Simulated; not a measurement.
# Cs4Ge2S8, r2SCAN: a self-consistent calculation at fixed positions

Program: an electronic-structure code (development build), plane waves with its own PAW datasets. The cell is a known structure type with other elements put in, at an estimated volume, with no exact symmetry. It was generated, and needn't be a real material.

## Input

Lengths are in Å, energies in eV and positions fractional. Keys for the starting density, mixing and convergence are left out.

```yaml
crystal:
  lattice:
    - [-0.01930548, 7.0938884, 0.09150902]
    - [7.50215863, -3.56624019, 0.04411568]
    - [-2.24275493, 3.44943661, -7.81717017]
  atoms:
    - { symbol: Cs, position: [0.162926, 0.042041, 0.710418] }
    - { symbol: Cs, position: [0.843233, 0.959705, 0.277635] }
    - { symbol: Cs, position: [0.415382, 0.67608, 0.841317] }
    - { symbol: Cs, position: [0.596152, 0.334099, 0.159227] }
    - { symbol: Ge, position: [0.169642, 0.621083, 0.313001] }
    - { symbol: Ge, position: [0.831966, 0.361656, 0.693145] }
    - { symbol: S, position: [0.312544, 0.89689, 0.267337] }
    - { symbol: S, position: [0.701108, 0.092583, 0.722656] }
    - { symbol: S, position: [0.127935, 0.352516, 0.11916] }
    - { symbol: S, position: [0.874594, 0.642763, 0.889709] }
    - { symbol: S, position: [0.29607, 0.63451, 0.467487] }
    - { symbol: S, position: [0.157675, 0.371327, 0.53437] }
    - { symbol: S, position: [0.670264, 0.367074, 0.536981] }
    - { symbol: S, position: [0.815986, 0.623201, 0.463761] }
kpoints:
  mp_grid: { grid: [3, 3, 3], shift: [0.0, 0.5, 0.5] }
magnetization:
  spin_polarized: false
scf:
  occupations: { method: fermi_dirac }
  lower_state_search: "off"
hamiltonian:
  pseudopotentials: { kind: paw }
  xc: r2scan
basis:
  ecutwfc: 500
```

## Result

- Free energy: -38606.9283 eV per cell, -2757.6377 eV per atom (its zero depends on the PAW datasets)
- Energy extrapolated to zero smearing: -38606.9282 eV per cell
- Valence electrons: 112
- k-points at the start of the run: 14
- Spin: not polarised

Electrons near each atom are the smooth valence density's integral over a sphere (radii in Å: Cs 1.40, Ge 1.40, S 1.32). The spheres may overlap, only waves up to 11 Å⁻¹ are summed, and the values aren't ionic charges.

| Atom | Electrons |
|---|---|
| Cs 1 | 6.70 |
| Cs 2 | 6.71 |
| Cs 3 | 6.71 |
| Cs 4 | 6.70 |
| Ge 5 | 13.97 |
| Ge 6 | 13.67 |
| S 7 | 5.33 |
| S 8 | 5.42 |
| S 9 | 5.37 |
| S 10 | 5.31 |
| S 11 | 5.83 |
| S 12 | 5.41 |
| S 13 | 5.49 |
| S 14 | 5.36 |

Long-wave Fourier components of the smooth valence density, as its integral over the cell times exp(-iG·r), in electrons:

| h k l | d, Å | Re | Im |
|---|---|---|---|
| 0 0 1 | 7.834 | -18.6 | -0.16 |
| 0 1 0 | 7.183 | -22.7 | -0.69 |
| 0 1 -1 | 6.256 | -6.50 | -0.55 |
| 1 0 0 | 6.197 | 12.7 | 0.32 |
| 1 -1 1 | 6.143 | 13.9 | -0.79 |
| 1 -1 0 | 5.715 | -23.3 | 1.54 |
| 1 0 1 | 5.586 | -24.2 | 0.73 |
| 0 1 1 | 4.672 | 20.0 | 1.54 |
| 1 0 -1 | 4.359 | 11.2 | 0.76 |
| 1 -1 2 | 4.265 | 8.94 | -2.60 |
| 1 -2 1 | 4.092 | 8.06 | -0.25 |
| 1 1 0 | 4.074 | 11.9 | -0.40 |
| 0 1 -2 | 3.943 | 19.7 | 2.78 |
| 0 0 2 | 3.917 | -21.0 | -0.60 |

This state isn't known to be the ground state.
